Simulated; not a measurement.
# C4Tl2, PBE: a self-consistent calculation at fixed positions

Program: an electronic-structure code (development build), plane waves with its own PAW datasets. The cell is a known structure type with other elements put in, then strained and with its atoms displaced. It was generated, and needn't be a real material.

## Input

Lengths are in Å, energies in eV and positions fractional. Keys for the starting density, mixing and convergence are left out.

```yaml
crystal:
  lattice:
    - [-0.018312, 3.391914, 3.414341]
    - [3.555483, -0.030801, 3.426831]
    - [3.531971, 3.380891, -0.007289]
  atoms:
    - { symbol: C, position: [0.58482, 0.630176, 0.691845] }
    - { symbol: C, position: [0.204578, 0.625821, 0.639922] }
    - { symbol: C, position: [0.655091, 0.611207, 0.174447] }
    - { symbol: C, position: [0.636621, 0.085384, 0.659385] }
    - { symbol: Tl, position: [0.04556, 0.995619, 0.955424] }
    - { symbol: Tl, position: [0.290877, 0.206339, 0.259188] }
kpoints:
  mp_grid: { grid: [5, 5, 5], shift: [0.0, 0.5, 0.0] }
magnetization:
  spin_polarized: false
scf:
  occupations: { method: fermi_dirac }
  lower_state_search: "off"
hamiltonian:
  pseudopotentials: { kind: paw }
  xc: pbe
basis:
  ecutwfc: 420
```

## Result

- Free energy: -23872.5895 eV per cell, -3978.7649 eV per atom (its zero depends on the PAW datasets)
- Energy extrapolated to zero smearing: -23872.5324 eV per cell
- Valence electrons: 42
- k-points at the start of the run: 63
- Spin: not polarised

Electrons near each atom are the smooth valence density's integral over a sphere (radii in Å: C 1.06, Tl 1.40). The spheres may overlap, only waves up to 11 Å⁻¹ are summed, and the values aren't ionic charges.

| Atom | Electrons |
|---|---|
| C 1 | 3.23 |
| C 2 | 3.22 |
| C 3 | 3.11 |
| C 4 | 3.13 |
| Tl 5 | 11.36 |
| Tl 6 | 11.35 |

Long-wave Fourier components of the smooth valence density, as its integral over the cell times exp(-iG·r), in electrons:

| h k l | d, Å | Re | Im |
|---|---|---|---|
| 0 1 0 | 4.018 | 7.51 | -3.79 |
| 1 0 0 | 3.999 | 1.18 | -7.75 |
| 0 0 1 | 3.983 | 4.87 | -1.62 |
| 1 1 1 | 3.971 | 4.01 | 7.00 |
| 0 1 1 | 3.553 | -1.10 | 0.87 |
| 1 1 0 | 3.424 | 0.78 | -2.40 |
| 1 0 1 | 3.402 | 1.81 | 1.77 |
| 1 -1 0 | 2.472 | 9.95 | -3.15 |
| 1 2 1 | 2.467 | 10.4 | 0.12 |
| 1 0 -1 | 2.464 | 9.58 | -2.24 |
| 1 1 2 | 2.442 | 10.7 | 1.66 |
| 0 1 -1 | 2.420 | 10.3 | -0.17 |
| 2 1 1 | 2.406 | 10.5 | -2.61 |
| 0 2 1 | 2.135 | 3.89 | 6.76 |

This state isn't known to be the ground state.
